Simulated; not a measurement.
# Yb5Bi5Au5, PBE: a self-consistent calculation at fixed positions

Program: an electronic-structure code (development build), plane waves with its own PAW datasets. The cell is a slab in vacuum. It was generated, and needn't be a real material.

## Input

Lengths are in Å, energies in eV and positions fractional. Keys for the starting density, mixing and convergence are left out.

```yaml
crystal:
  lattice:
    - [4.910482, 0.0, 0.0]
    - [2.440491, 4.030432, 0.0]
    - [0.0, 0.0, 34.68022265]
  atoms:
    - { symbol: Yb, position: [0.390358, 0.444172, 0.27516468] }
    - { symbol: Yb, position: [0.727187, 0.835146, 0.38531968] }
    - { symbol: Yb, position: [0.040553, 0.226048, 0.49994995] }
    - { symbol: Yb, position: [0.332969, 0.645552, 0.61564742] }
    - { symbol: Yb, position: [0.634801, 0.022272, 0.72525936] }
    - { symbol: Bi, position: [0.748049, 0.817799, 0.30360294] }
    - { symbol: Bi, position: [0.026375, 0.185067, 0.41659853] }
    - { symbol: Bi, position: [0.360816, 0.57354, 0.53117757] }
    - { symbol: Bi, position: [0.650489, 0.984139, 0.63899878] }
    - { symbol: Bi, position: [0.986078, 0.35166, 0.75490354] }
    - { symbol: Au, position: [0.07462, 0.095222, 0.24509647] }
    - { symbol: Au, position: [0.375569, 0.48408, 0.35741974] }
    - { symbol: Au, position: [0.69943, 0.878987, 0.47112391] }
    - { symbol: Au, position: [0.006641, 0.286372, 0.58477763] }
    - { symbol: Au, position: [0.327499, 0.682775, 0.698068] }
kpoints:
  mp_grid: { grid: [4, 5, 1], shift: [0.0, 0.5, 0.0] }
magnetization:
  spin_polarized: false
scf:
  occupations: { method: gaussian, width: 0.1365 }
  lower_state_search: "off"
hamiltonian:
  pseudopotentials: { kind: paw }
  xc: pbe
efield:
  axis: 3
  dipole_correction: true
basis:
  ecutwfc: 420
```

## Result

- Free energy: -196705.6605 eV per cell, -13113.7107 eV per atom (its zero depends on the PAW datasets)
- Energy extrapolated to zero smearing: -196705.5771 eV per cell
- Valence electrons: 290
- k-points at the start of the run: 11
- Spin: not polarised

Electrons near each atom are the smooth valence density's integral over a sphere (radii in Å: Yb 1.40, Bi 1.40, Au 1.40). The spheres may overlap, only waves up to 11 Å⁻¹ are summed, and the values aren't ionic charges.

| Atom | Electrons |
|---|---|
| Yb 1 | 22.21 |
| Yb 2 | 22.26 |
| Yb 3 | 22.23 |
| Yb 4 | 22.29 |
| Yb 5 | 22.19 |
| Bi 6 | 13.06 |
| Bi 7 | 12.99 |
| Bi 8 | 12.98 |
| Bi 9 | 13.01 |
| Bi 10 | 12.94 |
| Au 11 | 17.80 |
| Au 12 | 17.85 |
| Au 13 | 17.82 |
| Au 14 | 17.82 |
| Au 15 | 17.83 |

Long-wave Fourier components of the smooth valence density, as the integral over the cell of the density times exp(-iG·r), in electrons:

| h k l | d, Å | Re | Im |
|---|---|---|---|
| 0 0 1 | 34.680 | -161 | -1.75 |
| 0 0 2 | 17.340 | -34.4 | -1.16 |
| 0 0 3 | 11.560 | 50.1 | 2.59 |
| 0 0 4 | 8.670 | 32.1 | 0.71 |
| 0 0 5 | 6.936 | -22.4 | -0.91 |
| 0 0 6 | 5.780 | -35.8 | -2.67 |
| 0 0 7 | 4.954 | 5.20 | -2.31 |
| 0 0 8 | 4.335 | 75.8 | 15.7 |
| 1 0 0 | 4.200 | -7.51 | -6.82 |
| 1 1 0 | 4.187 | 2.66 | 10.8 |
| 1 0 1 | 4.170 | -1.14 | -5.93 |
| 1 0 -1 | 4.170 | -3.13 | 6.81 |
| 1 1 1 | 4.157 | 12.8 | 5.84 |
| 1 1 -1 | 4.157 | -7.06 | -0.36 |

This state isn't known to be the ground state.
